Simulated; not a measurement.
# Pt3Zn, a composed functional: a self-consistent calculation at fixed positions

Program: an electronic-structure code (development build), plane waves with its own PAW datasets. The cell matches entry 1522607 of the Crystallography Open Database, at 0.964 times its volume per atom.

## Input

Lengths are in Å, energies in eV and positions fractional. Keys for the starting density, mixing and convergence are left out.

```yaml
crystal:
  lattice:
    - [3.84616549, 0.0, 0.0]
    - [0.0, 3.84616549, 0.0]
    - [0.0, 0.0, 3.84616549]
  atoms:
    - { symbol: Pt, position: [0.0, 0.5, 0.5] }
    - { symbol: Pt, position: [0.5, 0.0, 0.5] }
    - { symbol: Pt, position: [0.5, 0.5, 0.0] }
    - { symbol: Zn, position: [0.0, 0.0, 0.0] }
kpoints:
  mp_grid: { grid: [5, 5, 5], shift: [0.0, 0.0, 0.0] }
magnetization:
  spin_polarized: false
scf:
  occupations: { method: fermi_dirac }
  lower_state_search: "off"
hamiltonian:
  pseudopotentials: { kind: paw }
  xc: { exchange: r2scan, correlation: pbe }
basis:
  ecutwfc: 500
```

## Result

- Free energy: -40931.3355 eV per cell, -10232.8339 eV per atom (its zero depends on the PAW datasets)
- Energy extrapolated to zero smearing: -40931.2808 eV per cell
- Valence electrons: 66
- k-points at the start of the run: 10
- Spin: not polarised

Electrons near each atom are the smooth valence density's integral over a sphere (radii in Å: Pt 1.40, Zn 1.40). The spheres may overlap, only waves up to 11 Å⁻¹ are summed, and the values aren't ionic charges.

| Atom | Electrons |
|---|---|
| Pt 1 | 17.23 |
| Pt 2 | 17.23 |
| Pt 3 | 17.23 |
| Zn 4 | 11.59 |

Long-wave Fourier components of the smooth valence density, as its integral over the cell times exp(-iG·r), in electrons:

| h k l | d, Å | Re | Im |
|---|---|---|---|
| 0 0 1 | 3.846 | -3.61 | 0.00 |
| 0 1 0 | 3.846 | -3.61 | 0.00 |
| 1 0 0 | 3.846 | -3.61 | 0.00 |
| 0 1 1 | 2.720 | -1.90 | 0.00 |
| 0 1 -1 | 2.720 | -1.90 | 0.00 |
| 1 0 1 | 2.720 | -1.90 | 0.00 |
| 1 0 -1 | 2.720 | -1.90 | 0.00 |
| 1 1 0 | 2.720 | -1.90 | 0.00 |
| 1 -1 0 | 2.720 | -1.90 | 0.00 |
| 1 1 1 | 2.221 | 29.6 | 0.00 |
| 1 1 -1 | 2.221 | 29.6 | 0.00 |
| 1 -1 1 | 2.221 | 29.6 | 0.00 |
| 1 -1 -1 | 2.221 | 29.6 | 0.00 |
| 0 0 2 | 1.923 | 24.1 | 0.00 |

This state isn't known to be the ground state.
